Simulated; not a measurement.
# O3Au2Al2, PBE: a self-consistent calculation at fixed positions

Program: an electronic-structure code (development build), plane waves with its own PAW datasets. The cell is a crystal's, with a point defect. It was generated, and needn't be a real material.

## Input

Lengths are in Å, energies in eV and positions fractional. Keys for the starting density, mixing and convergence are left out.

```yaml
crystal:
  lattice:
    - [2.717383, -0.02951, -0.0298]
    - [-1.384248, 2.575448, 0.00253]
    - [-0.127612, -0.061165, 12.142311]
  atoms:
    - { symbol: O, position: [0.374107, 0.783287, 0.082696] }
    - { symbol: O, position: [0.332724, 0.612915, 0.434126] }
    - { symbol: O, position: [0.657003, 0.346603, 0.924301] }
    - { symbol: Au, position: [0.351927, 0.657688, 0.268824] }
    - { symbol: Au, position: [0.62757, 0.339124, 0.766822] }
    - { symbol: Al, position: [0.977511, 0.987929, 0.993428] }
    - { symbol: Al, position: [0.921435, 0.95955, 0.499216] }
kpoints:
  mp_grid: { grid: [7, 7, 2], shift: [0.0, 0.5, 0.5] }
magnetization:
  spin_polarized: false
scf:
  occupations: { method: fermi_dirac }
  lower_state_search: "off"
hamiltonian:
  pseudopotentials: { kind: paw }
  xc: pbe
basis:
  ecutwfc: 420
```

## Result

- Free energy: -29075.9599 eV per cell, -4153.7086 eV per atom (its zero depends on the PAW datasets)
- Energy extrapolated to zero smearing: -29075.9394 eV per cell
- Valence electrons: 62
- k-points at the start of the run: 49
- Spin: not polarised

Electrons near each atom are the smooth valence density's integral over a sphere (radii in Å: O 0.95, Au 1.40, Al 1.40). The spheres may overlap, only waves up to 11 Å⁻¹ are summed, and the values aren't ionic charges.

| Atom | Electrons |
|---|---|
| O 1 | 5.80 |
| O 2 | 5.97 |
| O 3 | 5.99 |
| Au 4 | 18.00 |
| Au 5 | 18.10 |
| Al 6 | 4.38 |
| Al 7 | 3.70 |

Long-wave Fourier components of the smooth valence density, as its integral over the cell times exp(-iG·r), in electrons:

| h k l | d, Å | Re | Im |
|---|---|---|---|
| 0 0 1 | 12.140 | 4.77 | -2.45 |
| 0 0 2 | 6.070 | -18.8 | 11.2 |
| 0 0 3 | 4.047 | -0.19 | -4.96 |
| 0 0 4 | 3.035 | 18.4 | -5.58 |
| 0 1 0 | 2.560 | -14.8 | 3.17 |
| 0 1 -1 | 2.510 | -19.1 | -3.65 |
| 0 1 1 | 2.500 | 22.1 | -3.80 |
| 0 0 5 | 2.428 | -4.75 | -2.44 |
| 1 -1 0 | 2.421 | -10.6 | 1.95 |
| 1 -1 -1 | 2.381 | -24.5 | -8.83 |
| 1 0 0 | 2.379 | -18.2 | -3.45 |
| 0 1 -2 | 2.368 | 3.26 | 8.55 |
| 1 -1 1 | 2.368 | 18.0 | -4.55 |
| 0 1 2 | 2.350 | 10.4 | -4.73 |

This state isn't known to be the ground state.
